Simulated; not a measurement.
# Y2I2Au2, PBE: a self-consistent calculation at fixed positions

Program: an electronic-structure code (development build), plane waves with its own PAW datasets. The cell is a known structure type with other elements put in, then strained and with its atoms displaced. It was generated, and needn't be a real material.

## Input

Lengths are in Å, energies in eV and positions fractional. Keys for the starting density, mixing and convergence are left out.

```yaml
crystal:
  lattice:
    - [2.581808, 4.433685, -0.027095]
    - [-2.530738, 4.404199, 0.066558]
    - [-0.148816, 0.036203, 8.194738]
  atoms:
    - { symbol: "Y", position: [0.004018, 0.006142, 0.0006] }
    - { symbol: "Y", position: [0.99307, 0.009379, 0.499024] }
    - { symbol: I, position: [0.320546, 0.335731, 0.293427] }
    - { symbol: I, position: [0.662301, 0.672677, 0.801129] }
    - { symbol: Au, position: [0.323653, 0.348191, 0.704694] }
    - { symbol: Au, position: [0.673867, 0.67452, 0.194039] }
kpoints:
  mp_grid: { grid: [4, 4, 3], shift: [0.0, 0.5, 0.5] }
magnetization:
  spin_polarized: false
scf:
  occupations: { method: fermi_dirac }
  lower_state_search: "off"
hamiltonian:
  pseudopotentials: { kind: paw }
  xc: pbe
basis:
  ecutwfc: 420
```

## Result

- Free energy: -49022.9486 eV per cell, -8170.4914 eV per atom (its zero depends on the PAW datasets)
- Energy extrapolated to zero smearing: -49022.8587 eV per cell
- Valence electrons: 94
- k-points at the start of the run: 24
- Spin: not polarised

Electrons near each atom are the smooth valence density's integral over a sphere (radii in Å: Y 1.40, I 1.40, Au 1.40). The spheres may overlap, only waves up to 11 Å⁻¹ are summed, and the values aren't ionic charges.

| Atom | Electrons |
|---|---|
| Y 1 | 8.66 |
| Y 2 | 8.65 |
| I 3 | 15.05 |
| I 4 | 15.05 |
| Au 5 | 17.77 |
| Au 6 | 17.78 |

Long-wave Fourier components of the smooth valence density, as its integral over the cell times exp(-iG·r), in electrons:

| h k l | d, Å | Re | Im |
|---|---|---|---|
| 0 0 1 | 8.190 | 1.85 | 0.06 |
| 1 0 0 | 4.446 | -11.5 | -0.65 |
| 1 1 0 | 4.419 | -15.1 | 0.04 |
| 0 1 0 | 4.401 | -13.8 | 0.73 |
| 0 0 2 | 4.095 | -30.4 | -3.29 |
| 1 0 -1 | 3.953 | -4.67 | 14.9 |
| 0 1 1 | 3.937 | 2.66 | 12.8 |
| 1 1 1 | 3.904 | -4.24 | -12.1 |
| 1 1 -1 | 3.874 | 2.06 | -15.7 |
| 1 0 1 | 3.864 | 2.48 | 12.7 |
| 0 1 -1 | 3.820 | -2.63 | 15.1 |
| 1 0 -2 | 3.054 | 26.5 | 0.94 |
| 0 1 2 | 3.054 | 29.4 | 1.57 |
| 1 1 2 | 3.017 | 29.3 | -0.60 |

This state isn't known to be the ground state.
